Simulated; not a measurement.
# As2I6, PBE: a self-consistent calculation at fixed positions

Program: an electronic-structure code (development build), plane waves with its own PAW datasets. The cell matches entry 9008098 of the Crystallography Open Database, at 1.041 times its volume per atom.

## Input

Lengths are in Å, energies in eV and positions fractional. Keys for the starting density, mixing and convergence are left out.

```yaml
crystal:
  lattice:
    - [3.184752, -2.516811, -6.075124]
    - [-0.000233, 4.059188, -6.075124]
    - [5.196208, 6.575998, 0.0]
  atoms:
    - { symbol: As, position: [0.1985, 0.603, 0.5955] }
    - { symbol: As, position: [0.8015, 0.397, 0.4045] }
    - { symbol: I, position: [0.4307, 0.8204, 0.2466] }
    - { symbol: I, position: [0.7489, 0.1841, 0.2466] }
    - { symbol: I, position: [0.067, 0.5023, 0.2466] }
    - { symbol: I, position: [0.5693, 0.1796, 0.7534] }
    - { symbol: I, position: [0.2511, 0.8159, 0.7534] }
    - { symbol: I, position: [0.933, 0.4977, 0.7534] }
kpoints:
  mp_grid: { grid: [3, 4, 3], shift: [0.5, 0.5, 0.5] }
magnetization:
  spin_polarized: false
scf:
  occupations: { method: fermi_dirac }
  lower_state_search: "off"
hamiltonian:
  pseudopotentials: { kind: paw }
  xc: pbe
basis:
  ecutwfc: 420
```

## Result

- Free energy: -54791.1378 eV per cell, -6848.8922 eV per atom (its zero depends on the PAW datasets)
- Energy extrapolated to zero smearing: -54791.1377 eV per cell
- Valence electrons: 132
- k-points at the start of the run: 18
- Spin: not polarised

Electrons near each atom are the smooth valence density's integral over a sphere (radii in Å: As 1.40, I 1.40). The spheres may overlap, only waves up to 11 Å⁻¹ are summed, and the values aren't ionic charges.

| Atom | Electrons |
|---|---|
| As 1 | 13.82 |
| As 2 | 13.82 |
| I 3 | 15.06 |
| I 4 | 15.06 |
| I 5 | 15.06 |
| I 6 | 15.06 |
| I 7 | 15.06 |
| I 8 | 15.06 |

Long-wave Fourier components of the smooth valence density, as its integral over the cell times exp(-iG·r), in electrons:

| h k l | d, Å | Re | Im |
|---|---|---|---|
| 0 0 1 | 7.242 | -20.7 | 0.00 |
| 1 0 0 | 6.075 | 8.34 | 0.00 |
| 0 1 1 | 6.075 | 8.34 | 0.00 |
| 1 1 0 | 6.075 | 8.34 | 0.00 |
| 0 1 0 | 5.468 | -25.3 | 0.00 |
| 1 0 -1 | 5.468 | -25.3 | 0.00 |
| 1 1 1 | 5.468 | -25.3 | 0.00 |
| 1 0 1 | 4.122 | 10.7 | 0.00 |
| 0 1 2 | 4.122 | 10.7 | 0.00 |
| 1 1 -1 | 4.121 | 10.7 | 0.00 |
| 1 -1 -1 | 3.653 | -12.6 | 0.00 |
| 1 2 1 | 3.653 | -12.6 | 0.00 |
| 2 1 0 | 3.653 | -12.6 | 0.00 |
| 0 0 2 | 3.621 | -61.6 | 0.00 |

This state isn't known to be the ground state.
